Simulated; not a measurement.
# SnF2N2H4, a composed functional: a self-consistent calculation at fixed positions

Program: an electronic-structure code (development build), plane waves with its own PAW datasets. The cell matches entry 1519014 of the Crystallography Open Database, at 1.002 times its volume per atom.

## Input

Lengths are in Å, energies in eV and positions fractional. Keys for the starting density, mixing and convergence are left out.

```yaml
crystal:
  lattice:
    - [0.0, 3.262451, 0.0]
    - [5.369128, -1.631226, 0.0]
    - [1.370926, 0.0, -4.873]
  atoms:
    - { symbol: Sn, position: [0.0, 0.0, 0.0] }
    - { symbol: F, position: [0.8812, 0.7624, 0.7537] }
    - { symbol: F, position: [0.1188, 0.2376, 0.2463] }
    - { symbol: "N", position: [0.6067, 0.2134, 0.7706] }
    - { symbol: "N", position: [0.3933, 0.7866, 0.2294] }
    - { symbol: H, position: [0.61, 0.22, 0.566] }
    - { symbol: H, position: [0.39, 0.78, 0.434] }
    - { symbol: H, position: [0.701, 0.402, 0.7762] }
    - { symbol: H, position: [0.299, 0.598, 0.2238] }
kpoints:
  mp_grid: { grid: [6, 4, 4], shift: [0.0, 0.5, 0.0] }
magnetization:
  spin_polarized: false
scf:
  occupations: { method: fermi_dirac }
  lower_state_search: "off"
hamiltonian:
  pseudopotentials: { kind: paw }
  xc: { exchange: r2scan, correlation: pbe }
basis:
  ecutwfc: 500
```

## Result

- Free energy: -8495.8618 eV per cell, -943.9846 eV per atom (its zero depends on the PAW datasets)
- Energy extrapolated to zero smearing: -8495.8618 eV per cell
- Valence electrons: 42
- k-points at the start of the run: 48
- Spin: not polarised

Electrons near each atom are the smooth valence density's integral over a sphere (radii in Å: Sn 1.40, F 0.96, N 1.02, H 0.66). The spheres may overlap, only waves up to 11 Å⁻¹ are summed, and the values aren't ionic charges.

| Atom | Electrons |
|---|---|
| Sn 1 | 12.62 |
| F 2 | 6.77 |
| F 3 | 6.77 |
| N 4 | 5.40 |
| N 5 | 5.40 |
| H 6 | 0.93 |
| H 7 | 0.93 |
| H 8 | 0.95 |
| H 9 | 0.95 |

Long-wave Fourier components of the smooth valence density, as its integral over the cell times exp(-iG·r), in electrons:

| h k l | d, Å | Re | Im |
|---|---|---|---|
| 0 1 0 | 5.168 | 13.2 | 0.00 |
| 0 0 1 | 4.873 | 11.1 | 0.00 |
| 0 1 1 | 4.151 | 6.86 | 0.00 |
| 0 1 -1 | 3.146 | 11.3 | 0.00 |
| 1 0 0 | 3.111 | 9.72 | 0.00 |
| 1 -1 0 | 3.111 | 9.72 | 0.00 |
| 1 -1 -1 | 2.725 | -4.71 | 0.00 |
| 1 0 1 | 2.725 | -4.71 | 0.00 |
| 0 2 1 | 2.592 | 7.52 | 0.00 |
| 0 2 0 | 2.584 | -9.03 | 0.00 |
| 1 -1 1 | 2.530 | 18.6 | 0.00 |
| 1 0 -1 | 2.530 | 18.6 | 0.00 |
| 0 1 2 | 2.478 | 6.12 | 0.00 |
| 0 0 2 | 2.437 | -8.80 | 0.00 |

This state isn't known to be the ground state.
